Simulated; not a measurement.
# K2Br2, PBE: a self-consistent calculation at fixed positions

Program: an electronic-structure code (development build), plane waves with its own PAW datasets. The cell is disordered. It was generated, and needn't be a real material.

## Input

Lengths are in Å, energies in eV and positions fractional. Keys for the starting density, mixing and convergence are left out.

```yaml
crystal:
  lattice:
    - [5.962487, 0.680089, -0.361875]
    - [-1.230786, 5.866885, 0.154003]
    - [-0.072511, 0.014603, 4.228057]
  atoms:
    - { symbol: K, position: [0.194952, 0.654317, 0.627722] }
    - { symbol: K, position: [0.701854, 0.83143, 0.148214] }
    - { symbol: Br, position: [0.110082, 0.233409, 0.135363] }
    - { symbol: Br, position: [0.424151, 0.17887, 0.695546] }
kpoints:
  mp_grid: { grid: [3, 3, 4], shift: [0.5, 0.5, 0.0] }
magnetization:
  spin_polarized: false
scf:
  occupations: { method: fermi_dirac }
  lower_state_search: "off"
hamiltonian:
  pseudopotentials: { kind: paw }
  xc: pbe
basis:
  ecutwfc: 420
```

## Result

- Free energy: -8645.0557 eV per cell, -2161.2639 eV per atom (its zero depends on the PAW datasets)
- Energy extrapolated to zero smearing: -8645.0434 eV per cell
- Valence electrons: 32
- k-points at the start of the run: 19
- Spin: not polarised

Electrons near each atom are the smooth valence density's integral over a sphere (radii in Å: K 1.40, Br 1.40). The spheres may overlap, only waves up to 11 Å⁻¹ are summed, and the values aren't ionic charges.

| Atom | Electrons |
|---|---|
| K 1 | 7.82 |
| K 2 | 7.81 |
| Br 3 | 6.11 |
| Br 4 | 6.11 |

Long-wave Fourier components of the smooth valence density, as its integral over the cell times exp(-iG·r), in electrons:

| h k l | d, Å | Re | Im |
|---|---|---|---|
| 1 0 0 | 5.969 | -0.37 | -6.16 |
| 0 1 0 | 5.968 | 2.62 | 1.19 |
| 1 -1 0 | 4.429 | 1.45 | 5.04 |
| 0 0 1 | 4.215 | 0.86 | 0.35 |
| 1 1 0 | 4.038 | -8.33 | 5.30 |
| 1 0 -1 | 3.570 | -7.48 | 8.77 |
| 0 1 1 | 3.485 | 4.54 | -4.87 |
| 0 1 -1 | 3.402 | 2.57 | 1.68 |
| 1 0 1 | 3.329 | 8.34 | 3.58 |
| 1 -1 -1 | 3.173 | 0.44 | 12.2 |
| 2 0 0 | 2.984 | -5.72 | -6.61 |
| 0 2 0 | 2.984 | -8.82 | -3.08 |
| 1 1 -1 | 2.965 | 0.15 | -9.43 |
| 1 -1 1 | 2.947 | 12.7 | -4.21 |

This state isn't known to be the ground state.
